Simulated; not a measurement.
# Ba2O6Ti2, r2SCAN: a self-consistent calculation at fixed positions

Program: an electronic-structure code (development build), plane waves with its own PAW datasets. The cell matches entry 4124842 of the Crystallography Open Database, at 1.049 times its volume per atom.

## Input

Lengths are in Å, energies in eV and positions fractional. Keys for the starting density, mixing and convergence are left out.

```yaml
crystal:
  lattice:
    - [4.09880103, 4.09880103, 0.0]
    - [4.09880103, -4.09880103, 0.0]
    - [0.0, 0.0, 4.09880103]
  atoms:
    - { symbol: Ba, position: [0.0, 0.0, 0.0] }
    - { symbol: Ba, position: [0.5, 0.5, 0.0] }
    - { symbol: O, position: [0.0, 0.5, 0.0] }
    - { symbol: O, position: [0.5, 0.0, 0.0] }
    - { symbol: O, position: [0.25, 0.75, 0.5] }
    - { symbol: O, position: [0.75, 0.25, 0.5] }
    - { symbol: O, position: [0.25, 0.25, 0.5] }
    - { symbol: O, position: [0.75, 0.75, 0.5] }
    - { symbol: Ti, position: [0.0, 0.5, 0.5] }
    - { symbol: Ti, position: [0.5, 0.0, 0.5] }
kpoints:
  mp_grid: { grid: [3, 3, 5], shift: [0.0, 0.0, 0.5] }
magnetization:
  spin_polarized: true
scf:
  occupations: { method: gaussian, width: 0.0549 }
hamiltonian:
  pseudopotentials: { kind: paw }
  xc: r2scan
basis:
  ecutwfc: 500
```

## Result

- Free energy: -20367.1769 eV per cell, -2036.7177 eV per atom (its zero depends on the PAW datasets)
- Energy extrapolated to zero smearing: -20367.1769 eV per cell
- Valence electrons: 80
- k-points at the start of the run: 9
- Spin: collinear, with every site's spin moment under 0.01 μB

Electrons near each atom are the smooth valence density's integral over a sphere (radii in Å: Ba 1.40, O 0.95, Ti 1.40). The spheres may overlap, only waves up to 11 Å⁻¹ are summed, and the values aren't ionic charges.

| Atom | Electrons |
|---|---|
| Ba 1 | 7.39 |
| Ba 2 | 7.39 |
| O 3 | 5.69 |
| O 4 | 5.69 |
| O 5 | 5.69 |
| O 6 | 5.69 |
| O 7 | 5.69 |
| O 8 | 5.69 |
| Ti 9 | 11.27 |
| Ti 10 | 11.27 |

Long-wave Fourier components of the smooth valence density, as its integral over the cell times exp(-iG·r), in electrons:

| h k l | d, Å | Re | Im |
|---|---|---|---|
| 0 0 1 | 4.099 | -17.1 | 0.00 |
| 1 1 0 | 4.099 | -17.1 | 0.00 |
| 1 -1 0 | 4.099 | -17.1 | 0.00 |
| 0 2 0 | 2.898 | 11.3 | 0.00 |
| 1 1 1 | 2.898 | 11.3 | 0.00 |
| 1 1 -1 | 2.898 | 11.3 | 0.00 |
| 1 -1 1 | 2.898 | 11.3 | 0.00 |
| 1 -1 -1 | 2.898 | 11.3 | 0.00 |
| 2 0 0 | 2.898 | 11.3 | 0.00 |
| 0 2 1 | 2.366 | 14.8 | 0.00 |
| 0 2 -1 | 2.366 | 14.8 | 0.00 |
| 2 0 1 | 2.366 | 14.8 | 0.00 |
| 2 0 -1 | 2.366 | 14.8 | 0.00 |
| 0 0 2 | 2.049 | 30.8 | 0.00 |

This state isn't known to be the ground state.
